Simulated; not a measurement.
# Ge4Ce2Ir2, PBE: a self-consistent calculation at fixed positions

Program: an electronic-structure code (development build), plane waves with its own PAW datasets. The cell is a known structure type with other elements put in, then strained and with its atoms displaced. It was generated, and needn't be a real material.

## Input

Lengths are in Å, energies in eV and positions fractional. Keys for the starting density, mixing and convergence are left out.

```yaml
crystal:
  lattice:
    - [4.308799, -0.009156, -0.00105]
    - [2.172494, -8.601108, -0.089535]
    - [0.00104, -0.044631, -4.257865]
  atoms:
    - { symbol: Ge, position: [0.473325, 0.092499, 0.765591] }
    - { symbol: Ge, position: [0.536113, 0.920628, 0.242834] }
    - { symbol: Ce, position: [0.098912, 0.793872, 0.76008] }
    - { symbol: Ce, position: [0.898479, 0.227224, 0.238341] }
    - { symbol: Ge, position: [0.76093, 0.502927, 0.744046] }
    - { symbol: Ge, position: [0.229489, 0.500064, 0.243017] }
    - { symbol: Ir, position: [0.309499, 0.369499, 0.749769] }
    - { symbol: Ir, position: [0.678283, 0.630407, 0.267913] }
kpoints:
  mp_grid: { grid: [4, 2, 4], shift: [0.5, 0.0, 0.5] }
magnetization:
  spin_polarized: false
scf:
  occupations: { method: fermi_dirac }
  lower_state_search: "off"
hamiltonian:
  pseudopotentials: { kind: paw }
  xc: pbe
basis:
  ecutwfc: 420
```

## Result

- Free energy: -54207.2150 eV per cell, -6775.9019 eV per atom (its zero depends on the PAW datasets)
- Energy extrapolated to zero smearing: -54207.0206 eV per cell
- Valence electrons: 114
- k-points at the start of the run: 16
- Spin: not polarised

Electrons near each atom are the smooth valence density's integral over a sphere (radii in Å: Ge 1.40, Ce 1.40, Ir 1.40). The spheres may overlap, only waves up to 11 Å⁻¹ are summed, and the values aren't ionic charges.

| Atom | Electrons |
|---|---|
| Ge 1 | 13.18 |
| Ge 2 | 13.10 |
| Ce 3 | 9.29 |
| Ce 4 | 9.33 |
| Ge 5 | 13.68 |
| Ge 6 | 13.64 |
| Ir 7 | 16.40 |
| Ir 8 | 16.37 |

Long-wave Fourier components of the smooth valence density, as its integral over the cell times exp(-iG·r), in electrons:

| h k l | d, Å | Re | Im |
|---|---|---|---|
| 0 1 0 | 8.595 | -21.1 | -0.99 |
| 0 2 0 | 4.298 | 18.7 | 0.45 |
| 0 0 1 | 4.257 | 1.22 | 0.03 |
| 1 1 0 | 4.184 | -23.4 | 0.44 |
| 1 0 0 | 4.175 | -18.8 | 0.44 |
| 0 1 1 | 3.847 | 18.7 | -1.14 |
| 0 1 -1 | 3.784 | -13.9 | -1.71 |
| 1 2 0 | 3.451 | 4.99 | 3.06 |
| 1 -1 0 | 3.437 | -0.55 | 0.22 |
| 0 2 1 | 3.056 | -6.24 | -0.27 |
| 0 2 -1 | 2.993 | 6.24 | 1.67 |
| 1 1 1 | 2.992 | -11.9 | 2.54 |
| 1 0 -1 | 2.988 | -8.33 | -1.88 |
| 1 1 -1 | 2.976 | 10.9 | 1.53 |

This state isn't known to be the ground state.
